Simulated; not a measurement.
# SnLiMgPd, PBEsol: a self-consistent calculation at fixed positions

Program: an electronic-structure code (development build), plane waves with its own PAW datasets. The cell matches entry 7221473 of the Crystallography Open Database, at 1.008 times its volume per atom.

## Input

Lengths are in Å, energies in eV and positions fractional. Keys for the starting density, mixing and convergence are left out.

```yaml
crystal:
  lattice:
    - [0.0, 3.21886635, 3.21886635]
    - [3.21886635, 0.0, 3.21886635]
    - [3.21886635, 3.21886635, 0.0]
  atoms:
    - { symbol: Sn, position: [0.0, 0.0, 0.0] }
    - { symbol: Li, position: [0.75, 0.75, 0.75] }
    - { symbol: Mg, position: [0.5, 0.5, 0.5] }
    - { symbol: Pd, position: [0.25, 0.25, 0.25] }
kpoints:
  mp_grid: { grid: [5, 5, 5], shift: [0.0, 0.0, 0.0] }
magnetization:
  spin_polarized: false
scf:
  occupations: { method: fermi_dirac }
  lower_state_search: "off"
hamiltonian:
  pseudopotentials: { kind: paw }
  xc: pbesol
basis:
  ecutwfc: 420
```

## Result

- Free energy: -14973.9674 eV per cell, -3743.4919 eV per atom (its zero depends on the PAW datasets)
- Energy extrapolated to zero smearing: -14973.9523 eV per cell
- Valence electrons: 45
- k-points at the start of the run: 10
- Spin: not polarised

Electrons near each atom are the smooth valence density's integral over a sphere (radii in Å: Sn 1.40, Li 1.40, Mg 1.40, Pd 1.40). The spheres may overlap, only waves up to 11 Å⁻¹ are summed, and the values aren't ionic charges.

| Atom | Electrons |
|---|---|
| Sn 1 | 12.38 |
| Li 2 | 2.87 |
| Mg 3 | 9.02 |
| Pd 4 | 17.40 |

Long-wave Fourier components of the smooth valence density, as its integral over the cell times exp(-iG·r), in electrons:

| h k l | d, Å | Re | Im |
|---|---|---|---|
| 0 0 1 | 3.717 | 1.86 | -11.4 |
| 0 1 0 | 3.717 | 1.86 | -11.4 |
| 1 0 0 | 3.717 | 1.86 | -11.4 |
| 1 1 1 | 3.717 | 1.86 | 11.4 |
| 0 1 1 | 3.219 | 1.72 | 0.00 |
| 1 0 1 | 3.219 | 1.72 | 0.00 |
| 1 1 0 | 3.219 | 1.72 | 0.00 |
| 1 2 1 | 2.276 | 22.6 | 0.00 |
| 2 1 1 | 2.276 | 22.6 | 0.00 |
| 0 1 -1 | 2.276 | 22.6 | 0.00 |
| 1 0 -1 | 2.276 | 22.6 | 0.00 |
| 1 1 2 | 2.276 | 22.6 | 0.00 |
| 1 -1 0 | 2.276 | 22.6 | 0.00 |
| 0 1 2 | 1.941 | -0.66 | 5.53 |

This state isn't known to be the ground state.
